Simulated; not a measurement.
# V2Cr4O8, PBE +U: a self-consistent calculation at fixed positions

Program: an electronic-structure code (development build), plane waves with its own PAW datasets. The cell is a known structure type with other elements put in, at an estimated volume. It was generated, and needn't be a real material.

## Input

Lengths are in Å, energies in eV and positions fractional. Keys for the starting density, mixing and convergence are left out.

```yaml
crystal:
  lattice:
    - [0.0, 4.14805871, 4.14805871]
    - [4.14805871, 0.0, 4.14805871]
    - [4.14805871, 4.14805871, 0.0]
  atoms:
    - { symbol: V, position: [0.0, 0.0, 0.0], spin: 2.0 }
    - { symbol: V, position: [0.25, 0.25, 0.25], spin: -2.0 }
    - { symbol: Cr, position: [0.625, 0.625, 0.625], spin: 3.0 }
    - { symbol: Cr, position: [0.125, 0.625, 0.625], spin: -3.0 }
    - { symbol: Cr, position: [0.625, 0.625, 0.125], spin: 3.0 }
    - { symbol: Cr, position: [0.625, 0.125, 0.625], spin: -3.0 }
    - { symbol: O, position: [0.3896, 0.3896, 0.3896] }
    - { symbol: O, position: [0.4188, 0.8604, 0.8604] }
    - { symbol: O, position: [0.3896, 0.3896, 0.8312] }
    - { symbol: O, position: [0.8604, 0.4188, 0.8604] }
    - { symbol: O, position: [0.8312, 0.3896, 0.3896] }
    - { symbol: O, position: [0.8604, 0.8604, 0.8604] }
    - { symbol: O, position: [0.3896, 0.8312, 0.3896] }
    - { symbol: O, position: [0.8604, 0.8604, 0.4188] }
kpoints:
  mp_grid: { grid: [4, 4, 4], shift: [0.0, 0.0, 0.0] }
magnetization:
  spin_polarized: true
scf:
  occupations: { method: fermi_dirac, width: 0.0688 }
hamiltonian:
  pseudopotentials: { kind: paw }
  xc: pbe
  hubbard:
    projectors: all-electron-ortho-atomic
    sites:
      - { species: Cr, l: d, u_eff: 2.89 }
      - { species: V, l: d, u_eff: 4.36 }
basis:
  ecutwfc: 420
```

## Result

- Free energy: -23869.7283 eV per cell, -1704.9806 eV per atom (its zero depends on the PAW datasets)
- Energy extrapolated to zero smearing: -23869.7283 eV per cell
- Valence electrons: 130
- k-points at the start of the run: 18
- Spin: collinear
- Total spin moment of the cell: about 0.0 μB

Electrons near each atom are the smooth valence density's integral over a sphere (radii in Å: V 1.40, Cr 1.40, O 0.95). The spheres may overlap, only waves up to 11 Å⁻¹ are summed, and the values aren't ionic charges. The spin moments are the program's own, from other spheres that don't overlap.

| Atom | Electrons | Spin moment, μB |
|---|---|---|
| V 1 | 12.44 | 2.08 |
| V 2 | 12.44 | -2.08 |
| Cr 3 | 14.38 | 2.38 |
| Cr 4 | 14.38 | -2.38 |
| Cr 5 | 14.38 | 2.38 |
| Cr 6 | 14.38 | -2.38 |
| O 7 | 5.84 | 0.01 |
| O 8 | 5.84 | -0.01 |
| O 9 | 5.84 | 0.01 |
| O 10 | 5.84 | -0.01 |
| O 11 | 5.84 | 0.01 |
| O 12 | 5.84 | -0.01 |
| O 13 | 5.84 | 0.01 |
| O 14 | 5.84 | -0.01 |

Long-wave Fourier components of the smooth valence density, as its integral over the cell times exp(-iG·r), in electrons:

| h k l | d, Å | Re | Im |
|---|---|---|---|
| 0 0 1 | 4.790 | -10.0 | 10.0 |
| 0 1 0 | 4.790 | -10.0 | 10.0 |
| 1 0 0 | 4.790 | -10.0 | 10.0 |
| 1 1 1 | 4.790 | -10.0 | -10.0 |
| 0 1 -1 | 2.933 | 17.6 | -0.09 |
| 1 0 -1 | 2.933 | 17.6 | -0.09 |
| 1 1 2 | 2.933 | 17.7 | 0.00 |
| 1 2 1 | 2.933 | 17.6 | -0.09 |
| 1 -1 0 | 2.933 | 17.7 | 0.00 |
| 2 1 1 | 2.933 | 17.6 | -0.09 |
| 0 1 2 | 2.501 | 17.8 | 17.9 |
| 0 2 1 | 2.501 | 17.9 | 17.8 |
| 1 0 2 | 2.501 | 17.8 | 17.9 |
| 1 1 -1 | 2.501 | 17.8 | -17.9 |

This state isn't known to be the ground state.
